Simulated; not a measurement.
# Co2, PBE with spin-orbit coupling: a self-consistent calculation at fixed positions

Program: an electronic-structure code (development build), plane waves with its own PAW datasets. The cell is a known structure type with other elements put in, at an estimated volume. It was generated, and needn't be a real material.

## Input

Lengths are in Å, energies in eV and positions fractional. Keys for the starting density, mixing and convergence are left out.

```yaml
crystal:
  lattice:
    - [0.0, 1.749892, 1.749892]
    - [3.499784, 0.0, 3.499784]
    - [1.749892, 1.749892, 0.0]
  atoms:
    - { symbol: Co, position: [0.0, 0.0, 0.0], spin: 2.95, spin_axis: [0.0, 0.0, 1.0] }
    - { symbol: Co, position: [0.0, 0.5, 0.0], spin: 2.95, spin_axis: [0.86603, 0.0, 0.5] }
kpoints:
  mp_grid: { grid: [9, 5, 9], shift: [0.0, 0.0, 0.0] }
magnetization:
  noncollinear: true
  spin_orbit: true
scf:
  occupations: { method: cold, width: 0.1245 }
hamiltonian:
  pseudopotentials: { kind: paw_fr }
  xc: pbe
basis:
  ecutwfc: 420
```

## Result

The moments were held by a constraint that the input above leaves out: spin_locking {"lock_directions": true}.

- Free energy: -10252.6361 eV per cell, -5126.3180 eV per atom (its zero depends on the PAW datasets)
- Energy extrapolated to zero smearing: -10252.6381 eV per cell
- Valence electrons: 34
- k-points at the start of the run: 203
- Spin: spinor wavefunctions
- Total spin moment of the cell: about (1.4, 0.0, 2.3) μB

Electrons near each atom are the smooth valence density's integral over a sphere (radii in Å: Co 1.39). The spheres may overlap, only waves up to 11 Å⁻¹ are summed, and the values aren't ionic charges. The spin moments are the program's own, under a smooth weight round each atom that overlaps its neighbours', so an atom can show some of a neighbour's spin and they needn't add up to the total.

| Atom | Electrons | Spin moment (x, y, z), μB |
|---|---|---|
| Co 1 | 17.16 | 0.01, 0.00, 1.57 |
| Co 2 | 17.16 | 1.35, 0.00, 0.80 |

Long-wave Fourier components of the smooth valence density, as its integral over the cell times exp(-iG·r), in electrons:

| h k l | d, Å | Re | Im |
|---|---|---|---|
| 0 2 0 | 2.021 | 19.2 | 0.00 |
| 1 0 0 | 2.021 | 19.2 | 0.00 |
| 0 0 1 | 2.021 | 19.2 | 0.00 |
| 1 2 1 | 2.021 | 19.2 | 0.00 |
| 1 2 0 | 1.750 | 16.8 | 0.00 |
| 0 2 1 | 1.750 | 16.8 | 0.00 |
| 1 0 1 | 1.750 | 16.8 | 0.00 |
| 1 -2 0 | 1.237 | 10.7 | 0.00 |
| 0 2 -1 | 1.237 | 10.7 | 0.00 |
| 1 0 -1 | 1.237 | 10.7 | 0.00 |
| 1 4 1 | 1.237 | 10.7 | 0.00 |
| 2 2 1 | 1.237 | 10.7 | 0.00 |
| 1 2 2 | 1.237 | 10.7 | 0.00 |
| 1 4 0 | 1.055 | 7.87 | 0.00 |
